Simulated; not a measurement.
# NdBi, PBE: a self-consistent calculation at fixed positions

Program: an electronic-structure code (development build), plane waves with its own PAW datasets. The cell matches entry 9008686 of the Crystallography Open Database, at 0.976 times its volume per atom.

## Input

Lengths are in Å, energies in eV and positions fractional. Keys for the starting density, mixing and convergence are left out.

```yaml
crystal:
  lattice:
    - [0.0, 3.1865, 3.1865]
    - [3.1865, 0.0, 3.1865]
    - [3.1865, 3.1865, 0.0]
  atoms:
    - { symbol: Nd, position: [0.0, 0.0, 0.0] }
    - { symbol: Bi, position: [0.5, 0.5, 0.5] }
kpoints:
  mp_grid: { grid: [5, 5, 5], shift: [0.0, 0.0, 0.0] }
magnetization:
  spin_polarized: false
scf:
  occupations: { method: fermi_dirac }
  lower_state_search: "off"
hamiltonian:
  pseudopotentials: { kind: paw }
  xc: pbe
basis:
  ecutwfc: 420
```

## Result

- Free energy: -19727.6775 eV per cell, -9863.8387 eV per atom (its zero depends on the PAW datasets)
- Energy extrapolated to zero smearing: -19727.3502 eV per cell
- Valence electrons: 29
- k-points at the start of the run: 10
- Spin: not polarised

Electrons near each atom are the smooth valence density's integral over a sphere (radii in Å: Nd 1.40, Bi 1.40). The spheres may overlap, only waves up to 11 Å⁻¹ are summed, and the values aren't ionic charges.

| Atom | Electrons |
|---|---|
| Nd 1 | 11.52 |
| Bi 2 | 13.07 |

Long-wave Fourier components of the smooth valence density, as its integral over the cell times exp(-iG·r), in electrons:

| h k l | d, Å | Re | Im |
|---|---|---|---|
| 0 0 1 | 3.679 | -1.51 | 0.00 |
| 0 1 0 | 3.679 | -1.51 | 0.00 |
| 1 0 0 | 3.679 | -1.51 | 0.00 |
| 1 1 1 | 3.679 | -1.51 | 0.00 |
| 0 1 1 | 3.187 | 15.4 | 0.00 |
| 1 0 1 | 3.187 | 15.4 | 0.00 |
| 1 1 0 | 3.187 | 15.4 | 0.00 |
| 0 1 -1 | 2.253 | 9.51 | 0.00 |
| 1 0 -1 | 2.253 | 9.51 | 0.00 |
| 1 1 2 | 2.253 | 9.51 | 0.00 |
| 1 2 1 | 2.253 | 9.51 | 0.00 |
| 1 -1 0 | 2.253 | 9.51 | 0.00 |
| 2 1 1 | 2.253 | 9.51 | 0.00 |
| 0 1 2 | 1.921 | -1.06 | 0.00 |

This state isn't known to be the ground state.
